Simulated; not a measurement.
# Tl3Nb, r2SCAN: a self-consistent calculation at fixed positions

Program: an electronic-structure code (development build), plane waves with its own PAW datasets. The cell is a known structure type with other elements put in, then strained and with its atoms displaced. It was generated, and needn't be a real material.

## Input

Lengths are in Å, energies in eV and positions fractional. Keys for the starting density, mixing and convergence are left out.

```yaml
crystal:
  lattice:
    - [4.806396, -0.026501, 0.005156]
    - [-0.026501, 4.676048, 0.012406]
    - [0.005156, 0.012406, 4.672853]
  atoms:
    - { symbol: Tl, position: [0.011977, 0.477445, 0.452785] }
    - { symbol: Tl, position: [0.54449, 0.030705, 0.489779] }
    - { symbol: Tl, position: [0.465656, 0.471907, 0.924723] }
    - { symbol: Nb, position: [0.057357, 0.026147, 0.011337] }
kpoints:
  mp_grid: { grid: [4, 4, 4], shift: [0.5, 0.0, 0.0] }
magnetization:
  spin_polarized: false
scf:
  occupations: { method: fermi_dirac }
  lower_state_search: "off"
hamiltonian:
  pseudopotentials: { kind: paw }
  xc: r2scan
basis:
  ecutwfc: 500
```

## Result

- Free energy: -38936.4691 eV per cell, -9734.1173 eV per atom (its zero depends on the PAW datasets)
- Energy extrapolated to zero smearing: -38936.4000 eV per cell
- Valence electrons: 52
- k-points at the start of the run: 32
- Spin: not polarised

Electrons near each atom are the smooth valence density's integral over a sphere (radii in Å: Tl 1.40, Nb 1.40). The spheres may overlap, only waves up to 11 Å⁻¹ are summed, and the values aren't ionic charges.

| Atom | Electrons |
|---|---|
| Tl 1 | 11.34 |
| Tl 2 | 11.33 |
| Tl 3 | 11.36 |
| Nb 4 | 10.98 |

Long-wave Fourier components of the smooth valence density, as its integral over the cell times exp(-iG·r), in electrons:

| h k l | d, Å | Re | Im |
|---|---|---|---|
| 1 0 0 | 4.806 | -0.19 | -3.60 |
| 0 1 0 | 4.676 | -0.22 | -6.55 |
| 0 0 1 | 4.673 | -0.80 | 0.25 |
| 1 -1 0 | 3.370 | -0.21 | 1.19 |
| 1 0 1 | 3.354 | 0.76 | -11.5 |
| 1 0 -1 | 3.347 | -0.26 | 0.03 |
| 1 1 0 | 3.333 | -1.08 | 2.11 |
| 0 1 1 | 3.314 | 0.39 | -2.22 |
| 0 1 -1 | 3.296 | 0.16 | 2.29 |
| 1 -1 -1 | 2.736 | 23.2 | -7.33 |
| 1 -1 1 | 2.731 | 23.6 | 1.81 |
| 1 1 1 | 2.720 | 20.3 | 1.02 |
| 1 1 -1 | 2.707 | 22.6 | -7.67 |
| 2 0 0 | 2.403 | 18.0 | -4.68 |

This state isn't known to be the ground state.
